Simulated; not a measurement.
# Lu2Cl2O2, PBE: a self-consistent calculation at fixed positions

Program: an electronic-structure code (development build), plane waves with its own PAW datasets. The cell is a known structure type with other elements put in, at an estimated volume. It was generated, and needn't be a real material.

## Input

Lengths are in Å, energies in eV and positions fractional. Keys for the starting density, mixing and convergence are left out.

```yaml
crystal:
  lattice:
    - [3.712894, 0.0, 0.0]
    - [0.0, 3.712894, 0.0]
    - [0.0, 0.0, 8.23926]
  atoms:
    - { symbol: Lu, position: [0.75, 0.75, 0.36724] }
    - { symbol: Lu, position: [0.25, 0.25, 0.63276] }
    - { symbol: Cl, position: [0.25, 0.25, 0.1718] }
    - { symbol: Cl, position: [0.75, 0.75, 0.8282] }
    - { symbol: O, position: [0.75, 0.25, 0.5] }
    - { symbol: O, position: [0.25, 0.75, 0.5] }
kpoints:
  mp_grid: { grid: [5, 5, 3], shift: [0.5, 0.5, 0.0] }
magnetization:
  spin_polarized: false
scf:
  occupations: { method: cold, width: 0.1177 }
  lower_state_search: "off"
hamiltonian:
  pseudopotentials: { kind: paw }
  xc: pbe
basis:
  ecutwfc: 420
```

## Result

- Free energy: -32771.3932 eV per cell, -5461.8989 eV per atom (its zero depends on the PAW datasets)
- Energy extrapolated to zero smearing: -32771.3932 eV per cell
- Valence electrons: 76
- k-points at the start of the run: 12
- Spin: not polarised

Electrons near each atom are the smooth valence density's integral over a sphere (radii in Å: Lu 1.40, Cl 1.28, O 0.95). The spheres may overlap, only waves up to 11 Å⁻¹ are summed, and the values aren't ionic charges.

| Atom | Electrons |
|---|---|
| Lu 1 | 23.11 |
| Lu 2 | 23.11 |
| Cl 3 | 6.20 |
| Cl 4 | 6.20 |
| O 5 | 5.84 |
| O 6 | 5.84 |

Long-wave Fourier components of the smooth valence density, as the integral over the cell of the density times exp(-iG·r), in electrons:

| h k l | d, Å | Re | Im |
|---|---|---|---|
| 0 0 1 | 8.239 | -37.0 | 0.00 |
| 0 0 2 | 4.120 | 1.40 | 0.00 |
| 0 1 1 | 3.385 | 19.8 | 0.00 |
| 0 1 -1 | 3.385 | -19.8 | 0.00 |
| 1 0 1 | 3.385 | 19.8 | 0.00 |
| 1 0 -1 | 3.385 | -19.8 | 0.00 |
| 0 1 2 | 2.758 | -37.7 | 0.00 |
| 0 1 -2 | 2.758 | 37.7 | 0.00 |
| 1 0 2 | 2.758 | -37.7 | 0.00 |
| 1 0 -2 | 2.758 | 37.7 | 0.00 |
| 0 0 3 | 2.746 | 11.7 | 0.00 |
| 1 1 0 | 2.625 | -28.9 | 0.00 |
| 1 -1 0 | 2.625 | 28.9 | 0.00 |
| 1 1 1 | 2.502 | 10.2 | 0.00 |

This state isn't known to be the ground state.
